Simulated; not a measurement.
# AgAlS2, a composed functional: a self-consistent calculation at fixed positions

Program: an electronic-structure code (development build), plane waves with its own PAW datasets. The cell matches entry 7209296 of the Crystallography Open Database, at 1.047 times its volume per atom.

## Input

Lengths are in Å, energies in eV and positions fractional. Keys for the starting density, mixing and convergence are left out.

```yaml
crystal:
  lattice:
    - [3.554181, 0.0, 0.0]
    - [-1.77709, 3.078012, 0.0]
    - [0.0, 0.0, 6.945884]
  atoms:
    - { symbol: Ag, position: [0.3333, 0.6667, 0.545] }
    - { symbol: Al, position: [0.0, 0.0, 0.0] }
    - { symbol: S, position: [0.3333, 0.6667, 0.186] }
    - { symbol: S, position: [0.6667, 0.3333, 0.814] }
kpoints:
  mp_grid: { grid: [4, 4, 2], shift: [0, 0, 0] }
magnetization:
  spin_polarized: false
scf:
  occupations: { method: fermi_dirac, width: 0.067 }
hamiltonian:
  pseudopotentials: { kind: paw }
  xc:
    exchange: pbe
    correlation: pbe
    exx: { coeff: 0.317, omega: 0.309 }
basis:
  ecutwfc: 420
```

## Result

The hybrid ran on the mesh above. Its free energy and density were then corrected to a 6×6×3 mesh, by adding the change that a PBE run showed between the two meshes.

- Free energy: -9941.2006 eV per cell, -2485.3002 eV per atom (its zero depends on the PAW datasets)
- Valence electrons: 34
- k-points at the start of the run: 14
- Spin: not polarised

Electrons near each atom are the smooth valence density's integral over a sphere (radii in Å: Ag 1.40, Al 1.40, S 1.32). The spheres may overlap, only waves up to 11 Å⁻¹ are summed, and the values aren't ionic charges.

| Atom | Electrons |
|---|---|
| Ag 1 | 17.94 |
| Al 2 | 2.28 |
| S 3 | 5.47 |
| S 4 | 5.49 |

Long-wave Fourier components of the smooth valence density, as the integral over the cell of the density times exp(-iG·r), in electrons:

| h k l | d, Å | Re | Im |
|---|---|---|---|
| 0 0 1 | 6.946 | -10.5 | 4.81 |
| 0 0 2 | 3.473 | 7.93 | -7.47 |
| 0 1 0 | 3.078 | -8.73 | 11.2 |
| 1 0 0 | 3.078 | -8.73 | -11.2 |
| 1 -1 0 | 3.078 | -8.74 | 11.2 |
| 1 0 1 | 2.814 | 4.34 | 8.36 |
| 1 0 -1 | 2.814 | 6.02 | 11.7 |
| 0 1 1 | 2.814 | 6.02 | -11.7 |
| 0 1 -1 | 2.814 | 4.34 | -8.36 |
| 1 -1 1 | 2.814 | 6.03 | -11.7 |
| 1 -1 -1 | 2.814 | 4.35 | -8.35 |
| 0 0 3 | 2.315 | -9.42 | 7.54 |
| 1 0 2 | 2.304 | -9.80 | -4.69 |
| 1 0 -2 | 2.304 | 3.13 | -10.1 |

This state isn't known to be the ground state.
